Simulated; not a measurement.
# Y2Mn2O6, PBE: a self-consistent calculation at fixed positions

Program: an electronic-structure code (development build), plane waves with its own PAW datasets. The cell matches entry 2300162 of the Crystallography Open Database, at 0.977 times its volume per atom.

## Input

Lengths are in Å, energies in eV and positions fractional. Keys for the starting density, mixing and convergence are left out.

```yaml
crystal:
  lattice:
    - [1.801204, 3.119788, 0.0]
    - [-3.602417, 0.0, 0.0]
    - [0.0, 0.0, 11.266889]
  atoms:
    - { symbol: "Y", position: [0.0, 0.0, 0.0] }
    - { symbol: "Y", position: [0.0, 0.0, 0.5] }
    - { symbol: Mn, position: [0.66667, 0.33334, 0.25] }
    - { symbol: Mn, position: [0.33333, 0.66667, 0.75] }
    - { symbol: O, position: [0.0, 0.0, 0.25] }
    - { symbol: O, position: [0.0, 0.0, 0.75] }
    - { symbol: O, position: [0.66667, 0.33334, 0.08707] }
    - { symbol: O, position: [0.33333, 0.66667, 0.58707] }
    - { symbol: O, position: [0.66667, 0.33334, 0.41293] }
    - { symbol: O, position: [0.33334, 0.66667, 0.91293] }
kpoints:
  mp_grid: { grid: [6, 6, 2], shift: [0.0, 0.0, 0.0] }
magnetization:
  spin_polarized: false
scf:
  occupations: { method: fermi_dirac }
  lower_state_search: "off"
hamiltonian:
  pseudopotentials: { kind: paw }
  xc: pbe
basis:
  ecutwfc: 420
```

## Result

- Free energy: -18907.3049 eV per cell, -1890.7305 eV per atom (its zero depends on the PAW datasets)
- Energy extrapolated to zero smearing: -18907.0198 eV per cell
- Valence electrons: 88
- k-points at the start of the run: 14
- Spin: not polarised

Electrons near each atom are the smooth valence density's integral over a sphere (radii in Å: Y 1.40, Mn 1.40, O 0.95). The spheres may overlap, only waves up to 11 Å⁻¹ are summed, and the values aren't ionic charges.

| Atom | Electrons |
|---|---|
| Y 1 | 8.99 |
| Y 2 | 8.99 |
| Mn 3 | 15.17 |
| Mn 4 | 15.17 |
| O 5 | 5.58 |
| O 6 | 5.58 |
| O 7 | 5.78 |
| O 8 | 5.78 |
| O 9 | 5.78 |
| O 10 | 5.78 |

Long-wave Fourier components of the smooth valence density, as its integral over the cell times exp(-iG·r), in electrons:

| h k l | d, Å | Re | Im |
|---|---|---|---|
| 0 0 2 | 5.633 | -10.2 | 0.00 |
| 1 0 0 | 3.120 | 0.34 | 0.00 |
| 0 1 0 | 3.120 | 0.34 | 0.00 |
| 1 -1 0 | 3.120 | 0.34 | 0.00 |
| 1 0 1 | 3.007 | 26.1 | 0.00 |
| 1 0 -1 | 3.007 | -26.1 | 0.00 |
| 0 1 1 | 3.007 | -26.1 | 0.00 |
| 0 1 -1 | 3.007 | 26.1 | 0.00 |
| 1 -1 1 | 3.007 | -26.1 | 0.00 |
| 1 -1 -1 | 3.007 | 26.1 | 0.00 |
| 0 0 4 | 2.817 | 28.2 | 0.00 |
| 0 1 2 | 2.729 | 6.85 | 0.00 |
| 0 1 -2 | 2.729 | 6.85 | 0.00 |
| 1 0 2 | 2.729 | 6.85 | 0.00 |

This state isn't known to be the ground state.
